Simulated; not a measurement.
# Rb2Cl6V2, r2SCAN +U: a self-consistent calculation at fixed positions

Program: an electronic-structure code (development build), plane waves with its own PAW datasets. The cell matches entry 1530068 of the Crystallography Open Database, at 1.000 times its volume per atom.

## Input

Lengths are in Å, energies in eV and positions fractional. Keys for the starting density, mixing and convergence are left out.

```yaml
crystal:
  lattice:
    - [7.051859, 0.0, 0.0]
    - [-3.525929, 6.107094, 0.0]
    - [0.0, 0.0, 5.985729]
  atoms:
    - { symbol: Rb, position: [0.3333, 0.6667, 0.75] }
    - { symbol: Rb, position: [0.6666, 0.3333, 0.25] }
    - { symbol: Cl, position: [0.164, 0.328, 0.25] }
    - { symbol: Cl, position: [0.836, 0.164, 0.75] }
    - { symbol: Cl, position: [0.672, 0.836, 0.25] }
    - { symbol: Cl, position: [0.836, 0.672, 0.75] }
    - { symbol: Cl, position: [0.164, 0.836, 0.25] }
    - { symbol: Cl, position: [0.328, 0.164, 0.75] }
    - { symbol: V, position: [0.0, 0.0, 0.0], spin: -2.0 }
    - { symbol: V, position: [0.0, 0.0, 0.5], spin: 2.0 }
kpoints:
  mp_grid: { grid: [3, 3, 3], shift: [0.0, 0.0, 0.0] }
magnetization:
  spin_polarized: true
scf:
  occupations: { method: fermi_dirac, width: 0.0879 }
hamiltonian:
  pseudopotentials: { kind: paw }
  xc: r2scan
  hubbard:
    projectors: all-electron-ortho-atomic
    sites: [{ species: V, l: d, u_eff: 3.5 }]
    double_counting: amf
basis:
  ecutwfc: 500
```

## Result

- Free energy: -18914.3956 eV per cell, -1891.4396 eV per atom (its zero depends on the PAW datasets)
- Energy extrapolated to zero smearing: -18914.3956 eV per cell
- Valence electrons: 86
- k-points at the start of the run: 14 (the crystal's symmetry wasn't imposed)
- Spin: collinear
- Total spin moment of the cell: about 0.0 μB

Electrons near each atom are the smooth valence density's integral over a sphere (radii in Å: Rb 1.40, Cl 1.28, V 1.40). The spheres may overlap, only waves up to 11 Å⁻¹ are summed, and the values aren't ionic charges. The spin moments are the program's own, from other spheres that don't overlap.

| Atom | Electrons | Spin moment, μB |
|---|---|---|
| Rb 1 | 7.44 | 0.00 |
| Rb 2 | 7.44 | 0.00 |
| Cl 3 | 6.29 | 0.00 |
| Cl 4 | 6.29 | 0.00 |
| Cl 5 | 6.29 | 0.00 |
| Cl 6 | 6.29 | 0.00 |
| Cl 7 | 6.29 | 0.00 |
| Cl 8 | 6.29 | 0.00 |
| V 9 | 11.96 | -0.77 |
| V 10 | 11.96 | 0.77 |

Long-wave Fourier components of the smooth valence density, as its integral over the cell times exp(-iG·r), in electrons:

| h k l | d, Å | Re | Im |
|---|---|---|---|
| 0 1 0 | 6.107 | 22.3 | 0.00 |
| 1 0 0 | 6.107 | 22.3 | 0.00 |
| 1 -1 0 | 6.107 | 22.3 | 0.00 |
| 0 1 1 | 4.275 | -1.73 | 0.00 |
| 0 1 -1 | 4.275 | 1.73 | 0.00 |
| 1 0 1 | 4.275 | 1.73 | 0.00 |
| 1 0 -1 | 4.275 | -1.73 | 0.00 |
| 1 -1 1 | 4.275 | -1.71 | 0.00 |
| 1 -1 -1 | 4.275 | 1.71 | 0.00 |
| 1 1 0 | 3.526 | 19.7 | 0.00 |
| 1 -2 0 | 3.526 | 19.7 | 0.00 |
| 2 -1 0 | 3.526 | 19.7 | 0.01 |
| 0 2 0 | 3.054 | 1.80 | 0.00 |
| 2 0 0 | 3.054 | 1.80 | 0.00 |

This state isn't known to be the ground state.
